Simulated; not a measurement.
# Re3Ta, PBE: a self-consistent calculation at fixed positions

Program: an electronic-structure code (development build), plane waves with its own PAW datasets. The cell is a known structure type with other elements put in, at an estimated volume. It was generated, and needn't be a real material.

## Input

Lengths are in Å, energies in eV and positions fractional. Keys for the starting density, mixing and convergence are left out.

```yaml
crystal:
  lattice:
    - [3.865708, 0.0, 0.0]
    - [0.0, 3.865708, 0.0]
    - [0.0, 0.0, 3.865708]
  atoms:
    - { symbol: Re, position: [0.0, 0.5, 0.5] }
    - { symbol: Re, position: [0.5, 0.0, 0.5] }
    - { symbol: Re, position: [0.5, 0.5, 0.0] }
    - { symbol: Ta, position: [0.0, 0.0, 0.0] }
kpoints:
  mp_grid: { grid: [5, 5, 5], shift: [0.5, 0.5, 0.5] }
magnetization:
  spin_polarized: false
scf:
  occupations: { method: fermi_dirac }
  lower_state_search: "off"
hamiltonian:
  pseudopotentials: { kind: paw }
  xc: pbe
basis:
  ecutwfc: 420
```

## Result

- Free energy: -42535.6888 eV per cell, -10633.9222 eV per atom (its zero depends on the PAW datasets)
- Energy extrapolated to zero smearing: -42535.6323 eV per cell
- Valence electrons: 58
- k-points at the start of the run: 10
- Spin: not polarised

Electrons near each atom are the smooth valence density's integral over a sphere (radii in Å: Re 1.40, Ta 1.40). The spheres may overlap, only waves up to 11 Å⁻¹ are summed, and the values aren't ionic charges.

| Atom | Electrons |
|---|---|
| Re 1 | 14.11 |
| Re 2 | 14.11 |
| Re 3 | 14.11 |
| Ta 4 | 11.81 |

Long-wave Fourier components of the smooth valence density, as the integral over the cell of the density times exp(-iG·r), in electrons:

| h k l | d, Å | Re | Im |
|---|---|---|---|
| 0 0 1 | 3.866 | -1.81 | 0.00 |
| 0 1 0 | 3.866 | -1.81 | 0.00 |
| 1 0 0 | 3.866 | -1.81 | 0.00 |
| 0 1 1 | 2.733 | -1.54 | 0.00 |
| 0 1 -1 | 2.733 | -1.54 | 0.00 |
| 1 0 1 | 2.733 | -1.54 | 0.00 |
| 1 0 -1 | 2.733 | -1.54 | 0.00 |
| 1 1 0 | 2.733 | -1.54 | 0.00 |
| 1 -1 0 | 2.733 | -1.54 | 0.00 |
| 1 1 1 | 2.232 | 20.8 | 0.00 |
| 1 1 -1 | 2.232 | 20.8 | 0.00 |
| 1 -1 1 | 2.232 | 20.8 | 0.00 |
| 1 -1 -1 | 2.232 | 20.8 | 0.00 |
| 0 0 2 | 1.933 | 15.7 | 0.00 |

This state isn't known to be the ground state.
